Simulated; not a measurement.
# CdCrF6, r2SCAN with spin-orbit coupling: a self-consistent calculation at fixed positions

Program: an electronic-structure code (development build), plane waves with its own PAW datasets. The cell matches entry 1525283 of the Crystallography Open Database, at 1.032 times its volume per atom.

## Input

Lengths are in Å, energies in eV and positions fractional. Keys for the starting density, mixing and convergence are left out.

```yaml
crystal:
  lattice:
    - [2.597559, 4.499103, 0.0]
    - [-2.597559, 4.499103, 0.0]
    - [0.0, -2.999402, 4.74198]
  atoms:
    - { symbol: Cd, position: [0.5, 0.5, 0.5] }
    - { symbol: Cr, position: [0.0, 0.0, 0.0] }
    - { symbol: F, position: [0.22, 0.63, 0.775] }
    - { symbol: F, position: [0.925, 0.22, 0.775] }
    - { symbol: F, position: [0.63, 0.925, 0.775] }
    - { symbol: F, position: [0.78, 0.37, 0.225] }
    - { symbol: F, position: [0.075, 0.78, 0.225] }
    - { symbol: F, position: [0.37, 0.075, 0.225] }
kpoints:
  mp_grid: { grid: [4, 4, 4], shift: [0.0, 0.0, 0.5] }
magnetization:
  noncollinear: true
  spin_orbit: true
scf:
  occupations: { method: fermi_dirac }
hamiltonian:
  pseudopotentials: { kind: paw_fr }
  xc: r2scan
basis:
  ecutwfc: 500
```

## Result

- Free energy: -16502.3451 eV per cell, -2062.7931 eV per atom (its zero depends on the PAW datasets)
- Energy extrapolated to zero smearing: -16502.1647 eV per cell
- Valence electrons: 76
- k-points at the start of the run: 64 (the crystal's symmetry wasn't imposed)
- Spin: spinor wavefunctions, with every site's spin moment under 0.01 μB

Electrons near each atom are the smooth valence density's integral over a sphere (radii in Å: Cd 1.40, Cr 1.40, F 0.96). The spheres may overlap, only waves up to 11 Å⁻¹ are summed, and the values aren't ionic charges.

| Atom | Electrons |
|---|---|
| Cd 1 | 18.48 |
| Cr 2 | 14.61 |
| F 3 | 6.71 |
| F 4 | 6.71 |
| F 5 | 6.71 |
| F 6 | 6.71 |
| F 7 | 6.71 |
| F 8 | 6.71 |

Long-wave Fourier components of the smooth valence density, as its integral over the cell times exp(-iG·r), in electrons:

| h k l | d, Å | Re | Im |
|---|---|---|---|
| 0 0 1 | 4.742 | 0.78 | 0.00 |
| 0 1 0 | 4.290 | -0.17 | 0.00 |
| 1 0 0 | 4.290 | -0.17 | 0.00 |
| 1 1 -1 | 4.290 | -0.17 | 0.00 |
| 0 1 -1 | 3.802 | 28.6 | 0.00 |
| 1 0 -1 | 3.802 | 28.6 | 0.00 |
| 1 1 0 | 3.802 | 28.6 | 0.00 |
| 0 1 1 | 2.790 | 20.0 | 0.00 |
| 1 0 1 | 2.790 | 20.0 | 0.00 |
| 1 1 -2 | 2.790 | 20.0 | 0.00 |
| 1 -1 0 | 2.598 | 6.36 | 0.00 |
| 1 2 -1 | 2.598 | 6.36 | 0.00 |
| 2 1 -1 | 2.598 | 6.36 | 0.00 |
| 0 1 -2 | 2.405 | -6.63 | 0.00 |

A later search on this cell and these settings reached a state 184 meV per atom lower, so the state above isn't the ground state.
